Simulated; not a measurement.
# B4Os4, RPBE with spin-orbit coupling: a self-consistent calculation at fixed positions

Program: an electronic-structure code (development build), plane waves with its own PAW datasets. The cell is a known structure type with other elements put in, at an estimated volume. It was generated, and needn't be a real material.

## Input

Lengths are in Å, energies in eV and positions fractional. Keys for the starting density, mixing and convergence are left out.

```yaml
crystal:
  lattice:
    - [4.257198, 0.0, 0.0]
    - [0.0, 4.257198, 0.0]
    - [0.0, 0.0, 4.257198]
  atoms:
    - { symbol: B, position: [0.84, 0.84, 0.84] }
    - { symbol: B, position: [0.66, 0.16, 0.34] }
    - { symbol: B, position: [0.34, 0.66, 0.16] }
    - { symbol: B, position: [0.16, 0.34, 0.66] }
    - { symbol: Os, position: [0.14, 0.14, 0.14], spin: 2, spin_axis: [0.0, 0.0, 1.0] }
    - { symbol: Os, position: [0.36, 0.86, 0.64], spin: 2, spin_axis: [0.0, 0.0, 1.0] }
    - { symbol: Os, position: [0.64, 0.36, 0.86], spin: 2, spin_axis: [0.0, 0.0, 1.0] }
    - { symbol: Os, position: [0.86, 0.64, 0.36], spin: 2, spin_axis: [0.0, 0.0, 1.0] }
kpoints:
  mp_grid: { grid: [4, 4, 4], shift: [0.0, 0.0, 0.0] }
magnetization:
  noncollinear: true
  spin_orbit: true
scf:
  occupations: { method: fermi_dirac }
hamiltonian:
  pseudopotentials: { kind: paw_fr }
  xc: rpbe
basis:
  ecutwfc: 420
```

## Result

- Free energy: -46333.6316 eV per cell, -5791.7039 eV per atom (its zero depends on the PAW datasets)
- Energy extrapolated to zero smearing: -46333.5735 eV per cell
- Valence electrons: 76
- k-points at the start of the run: 36
- Spin: spinor wavefunctions, with every site's spin moment under 0.01 μB

Electrons near each atom are the smooth valence density's integral over a sphere (radii in Å: B 1.15, Os 1.40). The spheres may overlap, only waves up to 11 Å⁻¹ are summed, and the values aren't ionic charges.

| Atom | Electrons |
|---|---|
| B 1 | 3.21 |
| B 2 | 3.21 |
| B 3 | 3.21 |
| B 4 | 3.21 |
| Os 5 | 15.67 |
| Os 6 | 15.67 |
| Os 7 | 15.67 |
| Os 8 | 15.67 |

Long-wave Fourier components of the smooth valence density, as the integral over the cell of the density times exp(-iG·r), in electrons:

| h k l | d, Å | Re | Im |
|---|---|---|---|
| 0 1 1 | 3.010 | 0.00 | -15.4 |
| 0 1 -1 | 3.010 | 0.00 | -15.4 |
| 1 0 1 | 3.010 | 0.00 | -15.4 |
| 1 0 -1 | 3.010 | 0.00 | 15.4 |
| 1 1 0 | 3.010 | 0.00 | -15.4 |
| 1 -1 0 | 3.010 | 0.00 | -15.4 |
| 1 1 1 | 2.458 | 7.97 | 10.8 |
| 1 1 -1 | 2.458 | 7.97 | -10.8 |
| 1 -1 1 | 2.458 | 7.97 | -10.8 |
| 1 -1 -1 | 2.458 | 7.97 | 10.8 |
| 0 0 2 | 2.129 | -5.25 | 0.00 |
| 0 2 0 | 2.129 | -5.25 | 0.00 |
| 2 0 0 | 2.129 | -5.25 | 0.00 |
| 0 1 2 | 1.904 | 0.00 | -10.8 |

This state isn't known to be the ground state.
